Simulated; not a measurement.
# HgCr3O6, r2SCAN: a self-consistent calculation at fixed positions

Program: an electronic-structure code (development build), plane waves with its own PAW datasets. The cell is a known structure type with other elements put in, at an estimated volume. It was generated, and needn't be a real material.

## Input

Lengths are in Å, energies in eV and positions fractional. Keys for the starting density, mixing and convergence are left out.

```yaml
crystal:
  lattice:
    - [2.5625928, 4.43853607, 0.0]
    - [-2.5625928, 4.43853607, 0.0]
    - [-2.5625928, 1.47950832, 4.60380743]
  atoms:
    - { symbol: Hg, position: [0.70847, 0.58306, 0.12551] }
    - { symbol: Cr, position: [0.50655, 0.9869, 0.51975] }
    - { symbol: Cr, position: [0.2144, 0.5712, 0.6432] }
    - { symbol: Cr, position: [0.01272, 0.97456, 0.03806] }
    - { symbol: O, position: [0.9143, 0.4711, 0.8535] }
    - { symbol: O, position: [0.6146, 0.0608, 0.8535] }
    - { symbol: O, position: [0.3246, 0.7611, 0.8535] }
    - { symbol: O, position: [0.4383, 0.7511, 0.3359] }
    - { symbol: O, position: [0.8106, 0.1024, 0.3359] }
    - { symbol: O, position: [0.087, 0.4747, 0.3359] }
kpoints:
  mp_grid: { grid: [4, 5, 4], shift: [0.5, 0.5, 0.5] }
magnetization:
  spin_polarized: false
scf:
  occupations: { method: fermi_dirac, width: 0.0126 }
  lower_state_search: "off"
hamiltonian:
  pseudopotentials: { kind: paw }
  xc: r2scan
basis:
  ecutwfc: 500
```

## Result

- Free energy: -27377.8115 eV per cell, -2737.7811 eV per atom (its zero depends on the PAW datasets)
- Energy extrapolated to zero smearing: -27377.8073 eV per cell
- Valence electrons: 98
- k-points at the start of the run: 40
- Spin: not polarised

Electrons near each atom are the smooth valence density's integral over a sphere (radii in Å: Hg 1.40, Cr 1.40, O 0.95). The spheres may overlap, only waves up to 11 Å⁻¹ are summed, and the values aren't ionic charges.

| Atom | Electrons |
|---|---|
| Hg 1 | 19.95 |
| Cr 2 | 13.50 |
| Cr 3 | 13.48 |
| Cr 4 | 13.67 |
| O 5 | 5.76 |
| O 6 | 5.77 |
| O 7 | 5.77 |
| O 8 | 5.77 |
| O 9 | 5.76 |
| O 10 | 5.76 |

Long-wave Fourier components of the smooth valence density, as its integral over the cell times exp(-iG·r), in electrons:

| h k l | d, Å | Re | Im |
|---|---|---|---|
| 0 0 1 | 4.604 | 5.33 | -4.66 |
| 0 1 1 | 4.226 | -1.73 | 5.24 |
| 1 0 0 | 4.226 | -1.74 | 5.22 |
| 1 1 0 | 4.226 | -1.74 | -5.22 |
| 0 1 0 | 3.734 | -1.97 | 17.6 |
| 1 0 -1 | 3.734 | -1.97 | 17.6 |
| 1 1 1 | 3.734 | -1.97 | -17.6 |
| 1 1 -1 | 2.725 | 25.6 | -10.9 |
| 0 1 2 | 2.725 | 25.6 | 10.9 |
| 1 0 1 | 2.725 | 25.6 | 10.9 |
| 1 -1 -1 | 2.563 | 24.3 | -0.22 |
| 1 2 1 | 2.563 | 24.3 | -0.23 |
| 2 1 0 | 2.563 | 24.3 | 0.23 |
| 0 1 -1 | 2.345 | -1.98 | 2.16 |

This state isn't known to be the ground state.
